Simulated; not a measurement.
# Ca3Lu, r2SCAN: a self-consistent calculation at fixed positions

Program: an electronic-structure code (development build), plane waves with its own PAW datasets. The cell is a known structure type with other elements put in, then strained and with its atoms displaced. It was generated, and needn't be a real material.

## Input

Lengths are in Å, energies in eV and positions fractional. Keys for the starting density, mixing and convergence are left out.

```yaml
crystal:
  lattice:
    - [4.416342, 0.026092, -0.002531]
    - [0.026092, 4.446636, -0.05002]
    - [-0.002531, -0.05002, 4.46189]
  atoms:
    - { symbol: Ca, position: [0.998429, 0.521379, 0.507397] }
    - { symbol: Ca, position: [0.530787, 0.020426, 0.500999] }
    - { symbol: Ca, position: [0.504301, 0.505647, 0.004485] }
    - { symbol: Lu, position: [0.979524, 0.982178, 0.986258] }
kpoints:
  mp_grid: { grid: [4, 4, 4], shift: [0.5, 0.5, 0.0] }
magnetization:
  spin_polarized: false
scf:
  occupations: { method: fermi_dirac }
  lower_state_search: "off"
hamiltonian:
  pseudopotentials: { kind: paw }
  xc: r2scan
basis:
  ecutwfc: 500
```

## Result

- Free energy: -20203.5981 eV per cell, -5050.8995 eV per atom (its zero depends on the PAW datasets)
- Energy extrapolated to zero smearing: -20203.5297 eV per cell
- Valence electrons: 55
- k-points at the start of the run: 32
- Spin: not polarised

Electrons near each atom are the smooth valence density's integral over a sphere (radii in Å: Ca 1.40, Lu 1.40). The spheres may overlap, only waves up to 11 Å⁻¹ are summed, and the values aren't ionic charges.

| Atom | Electrons |
|---|---|
| Ca 1 | 8.83 |
| Ca 2 | 8.83 |
| Ca 3 | 8.83 |
| Lu 4 | 23.17 |

Long-wave Fourier components of the smooth valence density, as its integral over the cell times exp(-iG·r), in electrons:

| h k l | d, Å | Re | Im |
|---|---|---|---|
| 0 0 1 | 4.461 | 13.2 | 1.97 |
| 0 1 0 | 4.446 | 13.1 | 2.62 |
| 1 0 0 | 4.416 | 13.2 | 4.32 |
| 0 1 -1 | 3.185 | 11.9 | 0.68 |
| 1 1 0 | 3.152 | 11.6 | 6.30 |
| 1 0 -1 | 3.140 | 11.7 | -0.62 |
| 1 0 1 | 3.137 | 11.3 | 3.13 |
| 1 -1 0 | 3.115 | 11.8 | -0.10 |
| 0 1 1 | 3.114 | 11.3 | 3.52 |
| 1 1 -1 | 2.594 | 29.7 | 0.37 |
| 1 -1 1 | 2.572 | 29.8 | 1.64 |
| 1 1 1 | 2.554 | 28.7 | 2.20 |
| 1 -1 -1 | 2.536 | 29.5 | -0.29 |
| 0 0 2 | 2.231 | 26.4 | 1.71 |

This state isn't known to be the ground state.
